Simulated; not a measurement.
# Tl4S4, r2SCAN: a self-consistent calculation at fixed positions

Program: an electronic-structure code (development build), plane waves with its own PAW datasets. The cell is a known structure type with other elements put in, at an estimated volume, with no exact symmetry. It was generated, and needn't be a real material.

## Input

Lengths are in Å, energies in eV and positions fractional. Keys for the starting density, mixing and convergence are left out.

```yaml
crystal:
  lattice:
    - [-3.86207912, 3.79668496, 3.36884787]
    - [3.82692277, -3.79403846, 3.32556381]
    - [3.88629528, 3.81825463, -3.36581782]
  atoms:
    - { symbol: Tl, position: [0.765769, 0.264958, 0.50465] }
    - { symbol: Tl, position: [0.257883, 0.738625, 0.507718] }
    - { symbol: Tl, position: [0.239915, 0.243825, 0.007498] }
    - { symbol: Tl, position: [0.748314, 0.750949, 0.995798] }
    - { symbol: S, position: [0.687469, 0.204801, 0.865137] }
    - { symbol: S, position: [0.214796, 0.350492, 0.516252] }
    - { symbol: S, position: [0.33116, 0.818962, 0.145899] }
    - { symbol: S, position: [0.805735, 0.669096, 0.478108] }
kpoints:
  mp_grid: { grid: [4, 4, 4], shift: [0.0, 0.5, 0.0] }
magnetization:
  spin_polarized: false
scf:
  occupations: { method: fermi_dirac }
  lower_state_search: "off"
hamiltonian:
  pseudopotentials: { kind: paw }
  xc: r2scan
basis:
  ecutwfc: 500
```

## Result

- Free energy: -49459.7648 eV per cell, -6182.4706 eV per atom (its zero depends on the PAW datasets)
- Energy extrapolated to zero smearing: -49459.7629 eV per cell
- Valence electrons: 76
- k-points at the start of the run: 32
- Spin: not polarised

Electrons near each atom are the smooth valence density's integral over a sphere (radii in Å: Tl 1.40, S 1.32). The spheres may overlap, only waves up to 11 Å⁻¹ are summed, and the values aren't ionic charges.

| Atom | Electrons |
|---|---|
| Tl 1 | 11.30 |
| Tl 2 | 11.35 |
| Tl 3 | 11.19 |
| Tl 4 | 11.19 |
| S 5 | 5.22 |
| S 6 | 5.32 |
| S 7 | 5.22 |
| S 8 | 5.25 |

Long-wave Fourier components of the smooth valence density, as its integral over the cell times exp(-iG·r), in electrons:

| h k l | d, Å | Re | Im |
|---|---|---|---|
| 0 0 1 | 5.436 | -3.23 | 0.21 |
| 1 -1 0 | 5.402 | -3.02 | 1.54 |
| 1 0 -1 | 5.082 | 0.83 | 0.27 |
| 1 0 0 | 5.030 | -0.37 | 0.07 |
| 0 1 0 | 5.029 | -2.87 | 0.10 |
| 0 1 -1 | 5.026 | 2.43 | -0.06 |
| 1 -1 -1 | 3.856 | 25.1 | -0.05 |
| 1 -1 1 | 3.807 | 24.5 | -1.52 |
| 1 1 -1 | 3.347 | -18.0 | -1.77 |
| 1 0 -2 | 3.077 | 10.1 | -0.14 |
| 2 -1 -1 | 3.066 | -6.42 | 0.56 |
| 0 1 1 | 3.055 | 9.46 | -0.76 |
| 0 1 -2 | 3.052 | -7.22 | 0.15 |
| 1 0 1 | 3.043 | -6.49 | 0.56 |

This state isn't known to be the ground state.
